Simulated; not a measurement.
# Pd8S8, r2SCAN: a self-consistent calculation at fixed positions

Program: an electronic-structure code (development build), plane waves with its own PAW datasets. The cell is a crystal's, with a point defect. It was generated, and needn't be a real material.

## Input

Lengths are in Å, energies in eV and positions fractional. Keys for the starting density, mixing and convergence are left out.

```yaml
crystal:
  lattice:
    - [6.539346, 0.080795, -0.053419]
    - [0.080795, 6.555042, 0.056901]
    - [-0.054931, 0.058512, 6.702201]
  atoms:
    - { symbol: Pd, position: [0.012187, 0.995499, 0.264947] }
    - { symbol: S, position: [0.980924, 0.05004, 0.738789] }
    - { symbol: Pd, position: [0.516932, 0.993687, 0.020781] }
    - { symbol: Pd, position: [0.001471, 0.485866, 0.490462] }
    - { symbol: Pd, position: [0.248008, 0.473015, 0.003985] }
    - { symbol: Pd, position: [0.521084, 0.251899, 0.519048] }
    - { symbol: Pd, position: [0.749067, 0.525954, 0.991641] }
    - { symbol: Pd, position: [0.468283, 0.738176, 0.495911] }
    - { symbol: S, position: [0.307531, 0.187362, 0.238882] }
    - { symbol: S, position: [0.807607, 0.315707, 0.726646] }
    - { symbol: S, position: [0.700246, 0.802802, 0.261657] }
    - { symbol: S, position: [0.194438, 0.700968, 0.723749] }
    - { symbol: Pd, position: [0.718882, 0.830977, 0.77736] }
    - { symbol: S, position: [0.184559, 0.679361, 0.290093] }
    - { symbol: S, position: [0.307681, 0.210657, 0.789772] }
    - { symbol: S, position: [0.801085, 0.299412, 0.295164] }
kpoints:
  mp_grid: { grid: [3, 3, 3], shift: [0.0, 0.0, 0.0] }
magnetization:
  spin_polarized: false
scf:
  occupations: { method: fermi_dirac }
  lower_state_search: "off"
hamiltonian:
  pseudopotentials: { kind: paw }
  xc: r2scan
basis:
  ecutwfc: 500
```

## Result

- Free energy: -63134.9180 eV per cell, -3945.9324 eV per atom (its zero depends on the PAW datasets)
- Energy extrapolated to zero smearing: -63134.8686 eV per cell
- Valence electrons: 192
- k-points at the start of the run: 14
- Spin: not polarised

Electrons near each atom are the smooth valence density's integral over a sphere (radii in Å: Pd 1.40, S 1.32). The spheres may overlap, only waves up to 11 Å⁻¹ are summed, and the values aren't ionic charges.

| Atom | Electrons |
|---|---|
| Pd 1 | 17.39 |
| S 2 | 5.50 |
| Pd 3 | 17.46 |
| Pd 4 | 17.64 |
| Pd 5 | 17.39 |
| Pd 6 | 17.43 |
| Pd 7 | 17.32 |
| Pd 8 | 17.48 |
| S 9 | 5.46 |
| S 10 | 5.71 |
| S 11 | 5.49 |
| S 12 | 5.34 |
| Pd 13 | 17.49 |
| S 14 | 5.61 |
| S 15 | 5.44 |
| S 16 | 5.49 |

Long-wave Fourier components of the smooth valence density, as the integral over the cell of the density times exp(-iG·r), in electrons:

| h k l | d, Å | Re | Im |
|---|---|---|---|
| 0 0 1 | 6.701 | -2.06 | -1.28 |
| 0 1 0 | 6.553 | -6.92 | 7.47 |
| 1 0 0 | 6.537 | -11.9 | 11.3 |
| 0 1 1 | 4.727 | -2.86 | -4.55 |
| 1 0 -1 | 4.719 | 9.16 | 16.2 |
| 1 1 0 | 4.687 | -23.7 | 3.92 |
| 0 1 -1 | 4.644 | 8.04 | 9.55 |
| 1 0 1 | 4.641 | -17.1 | -8.81 |
| 1 -1 0 | 4.571 | -5.28 | 10.4 |
| 1 1 1 | 3.842 | -21.5 | -13.7 |
| 1 1 -1 | 3.839 | -12.3 | 18.7 |
| 1 -1 -1 | 3.819 | 17.8 | 1.61 |
| 1 -1 1 | 3.735 | 5.55 | 0.95 |
| 0 0 2 | 3.350 | 27.9 | 5.55 |

This state isn't known to be the ground state.
